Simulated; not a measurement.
# F12Tb4, PBE: a self-consistent calculation at fixed positions

Program: an electronic-structure code (development build), plane waves with its own PAW datasets. The cell is strained, with displaced atoms. It was generated, and needn't be a real material.

## Input

Lengths are in Å, energies in eV and positions fractional. Keys for the starting density, mixing and convergence are left out.

```yaml
crystal:
  lattice:
    - [6.43778, 0.008542, 0.006116]
    - [0.009114, 7.04742, -0.096486]
    - [0.004117, -0.060871, 4.392123]
  atoms:
    - { symbol: F, position: [0.525436, 0.23385, 0.590434] }
    - { symbol: F, position: [0.986025, 0.755126, 0.046233] }
    - { symbol: F, position: [0.036803, 0.231988, 0.934341] }
    - { symbol: F, position: [0.489371, 0.767254, 0.415633] }
    - { symbol: Tb, position: [0.359677, 0.269058, 0.05524] }
    - { symbol: Tb, position: [0.128828, 0.74651, 0.555427] }
    - { symbol: Tb, position: [0.868092, 0.268719, 0.455454] }
    - { symbol: Tb, position: [0.623404, 0.772273, 0.938313] }
    - { symbol: F, position: [0.174072, 0.082576, 0.404463] }
    - { symbol: F, position: [0.34558, 0.927503, 0.887868] }
    - { symbol: F, position: [0.665592, 0.415423, 0.092545] }
    - { symbol: F, position: [0.849434, 0.572278, 0.647165] }
    - { symbol: F, position: [0.870775, 0.931149, 0.608515] }
    - { symbol: F, position: [0.663467, 0.060982, 0.070576] }
    - { symbol: F, position: [0.338547, 0.57647, 0.874596] }
    - { symbol: F, position: [0.150462, 0.42055, 0.409381] }
kpoints:
  mp_grid: { grid: [3, 3, 4], shift: [0.0, 0.5, 0.5] }
magnetization:
  spin_polarized: false
scf:
  occupations: { method: fermi_dirac }
  lower_state_search: "off"
hamiltonian:
  pseudopotentials: { kind: paw }
  xc: pbe
basis:
  ecutwfc: 420
```

## Result

- Free energy: -49480.3861 eV per cell, -3092.5241 eV per atom (its zero depends on the PAW datasets)
- Energy extrapolated to zero smearing: -49478.7773 eV per cell
- Valence electrons: 160
- k-points at the start of the run: 18
- Spin: not polarised

Electrons near each atom are the smooth valence density's integral over a sphere (radii in Å: F 0.96, Tb 1.40). The spheres may overlap, only waves up to 11 Å⁻¹ are summed, and the values aren't ionic charges.

| Atom | Electrons |
|---|---|
| F 1 | 6.72 |
| F 2 | 6.72 |
| F 3 | 6.74 |
| F 4 | 6.73 |
| Tb 5 | 16.79 |
| Tb 6 | 16.82 |
| Tb 7 | 16.77 |
| Tb 8 | 16.88 |
| F 9 | 6.72 |
| F 10 | 6.76 |
| F 11 | 6.73 |
| F 12 | 6.76 |
| F 13 | 6.75 |
| F 14 | 6.75 |
| F 15 | 6.75 |
| F 16 | 6.78 |

Long-wave Fourier components of the smooth valence density, as the integral over the cell of the density times exp(-iG·r), in electrons:

| h k l | d, Å | Re | Im |
|---|---|---|---|
| 0 1 0 | 7.045 | 1.02 | -0.54 |
| 1 0 0 | 6.438 | 1.50 | -2.09 |
| 1 1 0 | 4.759 | -3.29 | 0.45 |
| 1 -1 0 | 4.746 | -2.31 | 1.95 |
| 0 0 1 | 4.391 | 1.59 | 6.85 |
| 0 1 -1 | 3.773 | 22.6 | -0.04 |
| 0 1 1 | 3.681 | -18.5 | 1.83 |
| 1 0 1 | 3.631 | -34.3 | 2.08 |
| 1 0 -1 | 3.624 | -31.4 | 0.29 |
| 0 2 0 | 3.523 | -45.5 | 8.76 |
| 1 -1 1 | 3.256 | 25.9 | 1.30 |
| 1 1 -1 | 3.255 | -18.9 | 2.47 |
| 2 0 0 | 3.219 | 0.99 | -1.44 |
| 1 1 1 | 3.200 | -23.5 | 3.91 |

This state isn't known to be the ground state. Spin polarisation was switched off, and a magnetic state may lie much lower.
